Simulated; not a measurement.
# Eu2As2Mn2F2, PBE: a self-consistent calculation at fixed positions

Program: an electronic-structure code (development build), plane waves with its own PAW datasets. The cell matches entry 1548553 of the Crystallography Open Database, at 1.003 times its volume per atom.

## Input

Lengths are in Å, energies in eV and positions fractional. Keys for the starting density, mixing and convergence are left out.

```yaml
crystal:
  lattice:
    - [4.126428, 0.0, 0.0]
    - [0.0, 4.126428, 0.0]
    - [0.0, 0.0, 9.092945]
  atoms:
    - { symbol: Eu, position: [0.5, 0.0, 0.34531] }
    - { symbol: Eu, position: [0.0, 0.5, 0.65469] }
    - { symbol: As, position: [0.0, 0.5, 0.1684] }
    - { symbol: As, position: [0.5, 0.0, 0.8316] }
    - { symbol: Mn, position: [0.0, 0.0, 0.0] }
    - { symbol: Mn, position: [0.5, 0.5, 0.0] }
    - { symbol: F, position: [0.5, 0.5, 0.5] }
    - { symbol: F, position: [0.0, 0.0, 0.5] }
kpoints:
  mp_grid: { grid: [4, 4, 2], shift: [0.0, 0.0, 0.5] }
magnetization:
  spin_polarized: false
scf:
  occupations: { method: fermi_dirac }
  lower_state_search: "off"
hamiltonian:
  pseudopotentials: { kind: paw }
  xc: pbe
basis:
  ecutwfc: 420
```

## Result

- Free energy: -36653.4356 eV per cell, -4581.6794 eV per atom (its zero depends on the PAW datasets)
- Energy extrapolated to zero smearing: -36652.4329 eV per cell
- Valence electrons: 108
- k-points at the start of the run: 6
- Spin: not polarised

Electrons near each atom are the smooth valence density's integral over a sphere (radii in Å: Eu 1.40, As 1.40, Mn 1.40, F 0.96). The spheres may overlap, only waves up to 11 Å⁻¹ are summed, and the values aren't ionic charges.

| Atom | Electrons |
|---|---|
| Eu 1 | 14.67 |
| Eu 2 | 14.67 |
| As 3 | 14.14 |
| As 4 | 14.14 |
| Mn 5 | 14.33 |
| Mn 6 | 14.33 |
| F 7 | 6.71 |
| F 8 | 6.71 |

Long-wave Fourier components of the smooth valence density, as its integral over the cell times exp(-iG·r), in electrons:

| h k l | d, Å | Re | Im |
|---|---|---|---|
| 0 0 1 | 9.093 | 11.5 | 0.00 |
| 0 0 2 | 4.546 | 15.5 | 0.00 |
| 0 1 1 | 3.758 | 0.00 | 1.06 |
| 0 1 -1 | 3.758 | 0.00 | -1.06 |
| 1 0 1 | 3.758 | 0.00 | -1.06 |
| 1 0 -1 | 3.758 | 0.00 | 1.06 |
| 0 1 2 | 3.056 | 0.00 | 35.6 |
| 0 1 -2 | 3.056 | 0.00 | -35.6 |
| 1 0 2 | 3.056 | 0.00 | -35.6 |
| 1 0 -2 | 3.056 | 0.00 | 35.6 |
| 0 0 3 | 3.031 | 8.63 | 0.00 |
| 1 1 0 | 2.918 | -7.45 | 0.00 |
| 1 -1 0 | 2.918 | -7.45 | 0.00 |
| 1 1 1 | 2.778 | 10.1 | 0.00 |

This state isn't known to be the ground state.
